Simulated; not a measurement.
# Os4Lu2Si4F, PBE: a self-consistent calculation at fixed positions

Program: an electronic-structure code (development build), plane waves with its own PAW datasets. The cell is a crystal's, with a point defect. It was generated, and needn't be a real material.

## Input

Lengths are in Å, energies in eV and positions fractional. Keys for the starting density, mixing and convergence are left out.

```yaml
crystal:
  lattice:
    - [-2.106748, 2.132613, 4.87506]
    - [4.198093, -0.010725, -0.002013]
    - [2.085298, 6.370156, -4.872378]
  atoms:
    - { symbol: Os, position: [0.126551, 0.245576, 0.623437] }
    - { symbol: Os, position: [0.601332, 0.230827, 0.117313] }
    - { symbol: Os, position: [0.390411, 0.738142, 0.895335] }
    - { symbol: Os, position: [0.868409, 0.702538, 0.362658] }
    - { symbol: Lu, position: [0.010546, 0.990162, 0.018436] }
    - { symbol: Lu, position: [0.508908, 0.999005, 0.482462] }
    - { symbol: Si, position: [0.062819, 0.388633, 0.307532] }
    - { symbol: Si, position: [0.562602, 0.367422, 0.799555] }
    - { symbol: Si, position: [0.443358, 0.677569, 0.192863] }
    - { symbol: Si, position: [0.982198, 0.66955, 0.669097] }
    - { symbol: F, position: [0.727397, 0.747495, 0.731035] }
kpoints:
  mp_grid: { grid: [4, 5, 3], shift: [0.5, 0.5, 0.5] }
magnetization:
  spin_polarized: false
scf:
  occupations: { method: cold, width: 0.1018 }
  lower_state_search: "off"
hamiltonian:
  pseudopotentials: { kind: paw }
  xc: pbe
basis:
  ecutwfc: 420
```

## Result

- Free energy: -78356.3910 eV per cell, -7123.3083 eV per atom (its zero depends on the PAW datasets)
- Energy extrapolated to zero smearing: -78356.3927 eV per cell
- Valence electrons: 137
- k-points at the start of the run: 30
- Spin: not polarised

Electrons near each atom are the smooth valence density's integral over a sphere (radii in Å: Os 1.40, Lu 1.40, Si 1.40, F 0.96). The spheres may overlap, only waves up to 11 Å⁻¹ are summed, and the values aren't ionic charges.

| Atom | Electrons |
|---|---|
| Os 1 | 15.17 |
| Os 2 | 15.14 |
| Os 3 | 15.05 |
| Os 4 | 15.17 |
| Lu 5 | 22.80 |
| Lu 6 | 22.84 |
| Si 7 | 4.03 |
| Si 8 | 5.13 |
| Si 9 | 4.39 |
| Si 10 | 4.53 |
| F 11 | 6.95 |

Long-wave Fourier components of the smooth valence density, as its integral over the cell times exp(-iG·r), in electrons:

| h k l | d, Å | Re | Im |
|---|---|---|---|
| 0 0 1 | 7.792 | 1.05 | -0.64 |
| 1 0 0 | 5.164 | -3.38 | 5.00 |
| 1 0 -1 | 4.873 | -3.80 | -3.13 |
| 1 0 1 | 3.898 | 24.8 | -3.70 |
| 0 0 2 | 3.896 | 29.5 | -2.55 |
| 1 -1 -1 | 3.857 | 36.5 | -10.2 |
| 0 1 0 | 3.854 | 31.9 | 7.36 |
| 1 -1 0 | 3.704 | 4.50 | -1.47 |
| 0 1 1 | 3.688 | -1.03 | -1.17 |
| 1 0 -2 | 3.543 | -0.87 | 0.51 |
| 0 1 -1 | 3.260 | 5.64 | 4.51 |
| 1 -1 -2 | 3.253 | -7.21 | 10.9 |
| 1 -1 1 | 2.995 | 0.78 | 6.30 |
| 0 1 2 | 2.980 | 3.95 | -9.21 |

This state isn't known to be the ground state.
